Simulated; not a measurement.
# S8CsMo6, PBE: a self-consistent calculation at fixed positions

Program: an electronic-structure code (development build), plane waves with its own PAW datasets. The cell is a known structure type with other elements put in, at an estimated volume. It was generated, and needn't be a real material.

## Input

Lengths are in Å, energies in eV and positions fractional. Keys for the starting density, mixing and convergence are left out.

```yaml
crystal:
  lattice:
    - [4.656156, 2.688229, 3.8614]
    - [-4.656156, 2.688229, 3.8614]
    - [0.0, -5.376468, 3.8614]
  atoms:
    - { symbol: S, position: [0.243, 0.243, 0.243] }
    - { symbol: S, position: [0.757, 0.757, 0.757] }
    - { symbol: S, position: [0.3827, 0.1233, 0.7435] }
    - { symbol: S, position: [0.7435, 0.3827, 0.1233] }
    - { symbol: S, position: [0.1233, 0.7435, 0.3827] }
    - { symbol: S, position: [0.6173, 0.8767, 0.2565] }
    - { symbol: S, position: [0.2565, 0.6173, 0.8767] }
    - { symbol: S, position: [0.8767, 0.2565, 0.6173] }
    - { symbol: Cs, position: [0.0, 0.0, 0.0] }
    - { symbol: Mo, position: [0.228, 0.4144, 0.5627] }
    - { symbol: Mo, position: [0.5627, 0.228, 0.4144] }
    - { symbol: Mo, position: [0.4144, 0.5627, 0.228] }
    - { symbol: Mo, position: [0.772, 0.5856, 0.4373] }
    - { symbol: Mo, position: [0.4373, 0.772, 0.5856] }
    - { symbol: Mo, position: [0.5856, 0.4373, 0.772] }
kpoints:
  mp_grid: { grid: [3, 3, 3], shift: [0.5, 0.5, 0.5] }
magnetization:
  spin_polarized: false
scf:
  occupations: { method: fermi_dirac }
  lower_state_search: "off"
hamiltonian:
  pseudopotentials: { kind: paw }
  xc: pbe
basis:
  ecutwfc: 420
```

## Result

- Free energy: -42633.8428 eV per cell, -2842.2562 eV per atom (its zero depends on the PAW datasets)
- Energy extrapolated to zero smearing: -42633.6742 eV per cell
- Valence electrons: 141
- k-points at the start of the run: 6
- Spin: not polarised

Electrons near each atom are the smooth valence density's integral over a sphere (radii in Å: S 1.32, Cs 1.40, Mo 1.40). The spheres may overlap, only waves up to 11 Å⁻¹ are summed, and the values aren't ionic charges.

| Atom | Electrons |
|---|---|
| S 1 | 5.54 |
| S 2 | 5.54 |
| S 3 | 5.45 |
| S 4 | 5.45 |
| S 5 | 5.45 |
| S 6 | 5.45 |
| S 7 | 5.45 |
| S 8 | 5.45 |
| Cs 9 | 6.82 |
| Mo 10 | 12.85 |
| Mo 11 | 12.85 |
| Mo 12 | 12.85 |
| Mo 13 | 12.85 |
| Mo 14 | 12.85 |
| Mo 15 | 12.85 |

Long-wave Fourier components of the smooth valence density, as its integral over the cell times exp(-iG·r), in electrons:

| h k l | d, Å | Re | Im |
|---|---|---|---|
| 0 0 1 | 6.619 | -33.3 | 0.00 |
| 1 0 0 | 6.619 | -33.3 | 0.00 |
| 0 1 0 | 6.619 | -33.3 | 0.00 |
| 1 0 1 | 4.705 | 13.5 | 0.00 |
| 0 1 1 | 4.705 | 13.5 | 0.00 |
| 1 1 0 | 4.705 | 13.5 | 0.00 |
| 0 1 -1 | 4.656 | 12.3 | 0.00 |
| 1 0 -1 | 4.656 | 12.3 | 0.00 |
| 1 -1 0 | 4.656 | 12.3 | 0.00 |
| 1 1 1 | 3.861 | 19.2 | 0.00 |
| 1 1 -1 | 3.808 | 8.03 | 0.00 |
| 1 -1 1 | 3.808 | 8.03 | 0.00 |
| 1 -1 -1 | 3.808 | 8.03 | 0.00 |
| 0 0 2 | 3.309 | -4.07 | 0.00 |

This state isn't known to be the ground state.
